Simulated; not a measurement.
# HgSnRe2S4, PBE: a self-consistent calculation at fixed positions

Program: an electronic-structure code (development build), plane waves with its own PAW datasets. The cell is a known structure type with other elements put in, then strained and with its atoms displaced. It was generated, and needn't be a real material.

## Input

Lengths are in Å, energies in eV and positions fractional. Keys for the starting density, mixing and convergence are left out.

```yaml
crystal:
  lattice:
    - [-0.080847, 5.613629, -0.098939]
    - [5.698889, -0.080847, -0.021743]
    - [2.83018, 2.862674, -5.776854]
  atoms:
    - { symbol: Hg, position: [0.990205, 0.99583, 0.011919] }
    - { symbol: Sn, position: [0.48073, 0.485952, 0.023138] }
    - { symbol: Re, position: [0.266949, 0.750736, 0.506604], spin: 2, spin_axis: [0.63557, -0.69958, -0.32657] }
    - { symbol: Re, position: [0.76067, 0.255996, 0.508444], spin: 2, spin_axis: [0.56509, 0.54885, 0.61598] }
    - { symbol: S, position: [0.589301, 0.60028, 0.285848] }
    - { symbol: S, position: [0.403657, 0.862689, 0.722494] }
    - { symbol: S, position: [0.135194, 0.127632, 0.272117] }
    - { symbol: S, position: [0.89071, 0.392981, 0.720615] }
kpoints:
  mp_grid: { grid: [4, 4, 3], shift: [0.0, 0.5, 0.0] }
magnetization:
  noncollinear: true
  spin_orbit: false
scf:
  occupations: { method: fermi_dirac, width: 0.0153 }
hamiltonian:
  pseudopotentials: { kind: paw }
  xc: pbe
basis:
  ecutwfc: 420
```

## Result

- Free energy: -45178.4044 eV per cell, -5647.3006 eV per atom (its zero depends on the PAW datasets)
- Energy extrapolated to zero smearing: -45178.4018 eV per cell
- Valence electrons: 88
- k-points at the start of the run: 24
- Spin: spinor wavefunctions, with every site's spin moment under 0.01 μB

Electrons near each atom are the smooth valence density's integral over a sphere (radii in Å: Hg 1.40, Sn 1.40, Re 1.40, S 1.32). The spheres may overlap, only waves up to 11 Å⁻¹ are summed, and the values aren't ionic charges.

| Atom | Electrons |
|---|---|
| Hg 1 | 18.61 |
| Sn 2 | 12.44 |
| Re 3 | 13.76 |
| Re 4 | 13.60 |
| S 5 | 5.56 |
| S 6 | 5.56 |
| S 7 | 5.57 |
| S 8 | 5.56 |

Long-wave Fourier components of the smooth valence density, as its integral over the cell times exp(-iG·r), in electrons:

| h k l | d, Å | Re | Im |
|---|---|---|---|
| 0 0 1 | 5.714 | 0.37 | -1.74 |
| 0 1 1 | 5.115 | 5.40 | -0.55 |
| 1 0 1 | 5.106 | 5.05 | 0.41 |
| 0 1 0 | 5.082 | 4.11 | -0.50 |
| 1 0 0 | 4.968 | 4.08 | -0.94 |
| 1 -1 0 | 4.056 | 4.23 | 3.27 |
| 1 1 1 | 3.941 | 4.44 | 4.43 |
| 1 -1 1 | 3.338 | 39.7 | -15.6 |
| 1 1 2 | 3.291 | 39.8 | 6.44 |
| 1 -1 -1 | 3.278 | 40.4 | 14.1 |
| 1 0 2 | 3.203 | 5.09 | 0.30 |
| 1 1 0 | 3.199 | 38.7 | -10.2 |
| 0 1 2 | 3.179 | 4.59 | -0.05 |
| 0 1 -1 | 3.155 | 6.07 | -0.68 |

This state isn't known to be the ground state.
